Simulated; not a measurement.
# Br10Rh2, r2SCAN: a self-consistent calculation at fixed positions

Program: an electronic-structure code (development build), plane waves with its own PAW datasets. The system is an isolated atom, molecule or cluster in a periodic box.

## Input

Lengths are in Å, energies in eV and positions fractional. Keys for the starting density, mixing and convergence are left out.

```yaml
crystal:
  lattice:
    - [18.392998, 0.0, 0.0]
    - [0.0, 18.392998, 0.0]
    - [0.0, 0.0, 18.392998]
  atoms:
    - { symbol: Br, position: [0.337010073, 0.396268151, 0.5] }
    - { symbol: Br, position: [0.450013929, 0.588913013, 0.643540157] }
    - { symbol: Br, position: [0.508217979, 0.692644863, 0.5] }
    - { symbol: Br, position: [0.328792094, 0.588913013, 0.5] }
    - { symbol: Rh, position: [0.389403011, 0.495257973, 0.571770079], spin: 1 }
    - { symbol: Br, position: [0.44179595, 0.396268151, 0.643540157] }
    - { symbol: Br, position: [0.621221835, 0.5, 0.643540157] }
    - { symbol: Br, position: [0.679425886, 0.396268151, 0.5] }
    - { symbol: Br, position: [0.5, 0.5, 0.5] }
    - { symbol: Br, position: [0.5, 0.292536302, 0.5] }
    - { symbol: Rh, position: [0.560610918, 0.593655041, 0.571770079], spin: 1 }
    - { symbol: Br, position: [0.671207906, 0.588913013, 0.5] }
kpoints:
  mp_grid: { grid: [1, 1, 1], shift: [0.0, 0.0, 0.0] }
magnetization:
  spin_polarized: true
scf:
  occupations: { method: fermi_dirac, width: 0.0128 }
hamiltonian:
  pseudopotentials: { kind: paw }
  xc: r2scan
basis:
  ecutwfc: 500
```

## Result

- Free energy: -40757.7064 eV per cell, -3396.4755 eV per atom (its zero depends on the PAW datasets)
- Energy extrapolated to zero smearing: -40757.7038 eV per cell
- Valence electrons: 104
- k-points at the start of the run: 1
- Spin: collinear
- Total spin moment of the cell: about 4.0 μB

Electrons near each atom are the smooth valence density's integral over a sphere (radii in Å: Br 1.40, Rh 1.40). The spheres may overlap, only waves up to 11 Å⁻¹ are summed, and the values aren't ionic charges. The spin moments are the program's own, from other spheres that don't overlap.

| Atom | Electrons | Spin moment, μB |
|---|---|---|
| Br 1 | 6.00 | 0.14 |
| Br 2 | 6.19 | 0.00 |
| Br 3 | 6.00 | 0.18 |
| Br 4 | 6.00 | 0.18 |
| Rh 5 | 16.21 | 0.26 |
| Br 6 | 5.97 | 0.27 |
| Br 7 | 5.97 | 0.27 |
| Br 8 | 5.75 | 0.81 |
| Br 9 | 6.02 | -0.01 |
| Br 10 | 5.75 | 0.81 |
| Rh 11 | 16.22 | 0.27 |
| Br 12 | 6.02 | 0.14 |

Long-wave Fourier components of the smooth valence density, as its integral over the cell times exp(-iG·r), in electrons:

| h k l | d, Å | Re | Im |
|---|---|---|---|
| 0 0 1 | 18.393 | -90.7 | 30.6 |
| 0 1 0 | 18.393 | -82.1 | 6.93 |
| 1 0 0 | 18.393 | -79.6 | -3.61 |
| 0 1 1 | 13.006 | 67.4 | -33.1 |
| 0 1 -1 | 13.006 | 74.0 | 20.7 |
| 1 0 1 | 13.006 | 70.4 | -22.6 |
| 1 0 -1 | 13.006 | 66.8 | 28.9 |
| 1 1 0 | 13.006 | 57.4 | -2.90 |
| 1 -1 0 | 13.006 | 65.8 | 11.0 |
| 1 1 1 | 10.619 | -47.1 | 23.0 |
| 1 1 -1 | 10.619 | -50.2 | -18.2 |
| 1 -1 1 | 10.619 | -60.5 | 14.2 |
| 1 -1 -1 | 10.619 | -51.2 | -34.4 |
| 0 0 2 | 9.197 | 60.0 | -43.6 |

This state isn't known to be the ground state.
